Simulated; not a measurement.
# Li6F2K6C2, PBE: a self-consistent calculation at fixed positions

Program: an electronic-structure code (development build), plane waves with its own PAW datasets. The cell is disordered. It was generated, and needn't be a real material.

## Input

Lengths are in Å, energies in eV and positions fractional. Keys for the starting density, mixing and convergence are left out.

```yaml
crystal:
  lattice:
    - [7.284752, 0.125962, -0.203693]
    - [-0.242033, 6.937439, 1.338097]
    - [0.467616, 0.877929, 6.526155]
  atoms:
    - { symbol: Li, position: [0.747053, 0.757543, 0.254362] }
    - { symbol: Li, position: [0.14532, 0.370926, 0.868153] }
    - { symbol: Li, position: [0.397096, 0.183258, 0.050418] }
    - { symbol: Li, position: [0.749541, 0.956654, 0.526403] }
    - { symbol: Li, position: [0.490087, 0.764309, 0.002367] }
    - { symbol: Li, position: [0.150297, 0.945251, 0.255957] }
    - { symbol: F, position: [0.497939, 0.064927, 0.468476] }
    - { symbol: F, position: [0.549225, 0.958786, 0.217934] }
    - { symbol: K, position: [0.131054, 0.201629, 0.521945] }
    - { symbol: K, position: [0.823903, 0.547099, 0.666175] }
    - { symbol: K, position: [0.397056, 0.708633, 0.56892] }
    - { symbol: K, position: [0.766475, 0.082577, 0.893162] }
    - { symbol: K, position: [0.793876, 0.375263, 0.19896] }
    - { symbol: K, position: [0.092282, 0.75189, 0.938974] }
    - { symbol: C, position: [0.504477, 0.533571, 0.301415] }
    - { symbol: C, position: [0.403852, 0.021511, 0.727148] }
kpoints:
  mp_grid: { grid: [3, 3, 3], shift: [0.5, 0.5, 0.5] }
magnetization:
  spin_polarized: false
scf:
  occupations: { method: fermi_dirac }
  lower_state_search: "off"
hamiltonian:
  pseudopotentials: { kind: paw }
  xc: pbe
basis:
  ecutwfc: 420
```

## Result

- Free energy: -12560.3089 eV per cell, -785.0193 eV per atom (its zero depends on the PAW datasets)
- Energy extrapolated to zero smearing: -12560.1741 eV per cell
- Valence electrons: 94
- k-points at the start of the run: 14
- Spin: not polarised

Electrons near each atom are the smooth valence density's integral over a sphere (radii in Å: Li 1.40, F 0.96, K 1.40, C 1.06). The spheres may overlap, only waves up to 11 Å⁻¹ are summed, and the values aren't ionic charges.

| Atom | Electrons |
|---|---|
| Li 1 | 2.94 |
| Li 2 | 2.60 |
| Li 3 | 2.67 |
| Li 4 | 2.73 |
| Li 5 | 2.91 |
| Li 6 | 2.49 |
| F 7 | 6.67 |
| F 8 | 6.70 |
| K 9 | 7.94 |
| K 10 | 7.93 |
| K 11 | 7.99 |
| K 12 | 7.95 |
| K 13 | 7.95 |
| K 14 | 7.93 |
| C 15 | 3.24 |
| C 16 | 3.33 |

Long-wave Fourier components of the smooth valence density, as its integral over the cell times exp(-iG·r), in electrons:

| h k l | d, Å | Re | Im |
|---|---|---|---|
| 1 0 0 | 7.276 | -9.65 | 6.73 |
| 0 1 0 | 6.704 | 11.5 | 2.69 |
| 0 0 1 | 6.255 | -5.65 | -0.35 |
| 0 1 1 | 5.530 | -2.91 | 1.08 |
| 1 -1 0 | 5.029 | -16.0 | 1.51 |
| 1 0 1 | 4.879 | 14.2 | 15.2 |
| 1 1 0 | 4.837 | -9.01 | -9.42 |
| 1 0 -1 | 4.619 | 2.98 | -4.47 |
| 1 1 1 | 4.439 | 4.98 | 13.0 |
| 1 -1 -1 | 4.367 | -5.62 | -2.74 |
| 0 1 -1 | 3.987 | 2.16 | 4.46 |
| 2 0 0 | 3.638 | 1.75 | 0.75 |
| 1 -1 1 | 3.586 | -6.36 | -2.92 |
| 0 2 1 | 3.443 | 8.24 | 6.06 |

This state isn't known to be the ground state.
